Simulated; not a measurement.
# K4HgP2, HSE06: a self-consistent calculation at fixed positions

Program: an electronic-structure code (development build), plane waves with its own PAW datasets. The cell is strained, with displaced atoms. It was generated, and needn't be a real material.

## Input

Lengths are in Å, energies in eV and positions fractional. Keys for the starting density, mixing and convergence are left out.

```yaml
crystal:
  lattice:
    - [2.798933, 4.878859, 0.015195]
    - [-2.729537, 4.838792, -0.00168]
    - [0.003627, -3.226841, 8.82862]
  atoms:
    - { symbol: K, position: [0.388397, 0.399798, 0.177714] }
    - { symbol: K, position: [0.617744, 0.595708, 0.835226] }
    - { symbol: Hg, position: [0.004934, 0.984168, 0.996572] }
    - { symbol: P, position: [0.099392, 0.068829, 0.256709] }
    - { symbol: P, position: [0.881049, 0.93907, 0.736642] }
    - { symbol: K, position: [0.20394, 0.224818, 0.624833] }
    - { symbol: K, position: [0.807012, 0.779943, 0.375117] }
kpoints:
  mp_grid: { grid: [3, 3, 1], shift: [0, 0, 0] }
magnetization:
  spin_polarized: false
scf:
  occupations: { method: fermi_dirac }
hamiltonian:
  pseudopotentials: { kind: paw }
  xc: hse06
basis:
  ecutwfc: 420
```

## Result

The hybrid ran on the mesh above. Its free energy and density were then corrected to a 4×4×2 mesh, by adding the change that a PBE run showed between the two meshes.

- Free energy: -21486.3174 eV per cell, -3069.4739 eV per atom (its zero depends on the PAW datasets)
- Valence electrons: 66
- k-points at the start of the run: 5
- Spin: not polarised

Electrons near each atom are the smooth valence density's integral over a sphere (radii in Å: K 1.40, Hg 1.40, P 1.39). The spheres may overlap, only waves up to 11 Å⁻¹ are summed, and the values aren't ionic charges.

| Atom | Electrons |
|---|---|
| K 1 | 7.85 |
| K 2 | 7.85 |
| Hg 3 | 18.88 |
| P 4 | 4.54 |
| P 5 | 4.53 |
| K 6 | 7.85 |
| K 7 | 7.85 |

Long-wave Fourier components of the smooth valence density, as its integral over the cell times exp(-iG·r), in electrons:

| h k l | d, Å | Re | Im |
|---|---|---|---|
| 0 0 1 | 8.833 | 14.4 | 0.08 |
| 1 1 -1 | 4.777 | 16.4 | 0.32 |
| 1 0 0 | 4.762 | 16.1 | -0.11 |
| 0 1 0 | 4.697 | 14.1 | 1.28 |
| 1 1 0 | 4.566 | 10.6 | 1.77 |
| 1 0 -1 | 4.532 | 11.1 | -0.20 |
| 0 1 -1 | 4.498 | 8.98 | 1.38 |
| 0 0 2 | 4.417 | 1.61 | 0.97 |
| 1 0 1 | 3.918 | 4.83 | 0.03 |
| 1 1 -2 | 3.913 | 5.85 | -0.78 |
| 0 1 1 | 3.867 | 8.14 | 1.98 |
| 1 1 1 | 3.586 | 31.8 | -0.05 |
| 1 0 -2 | 3.560 | 31.9 | -0.81 |
| 0 1 -2 | 3.555 | 31.4 | 1.97 |

This state isn't known to be the ground state.
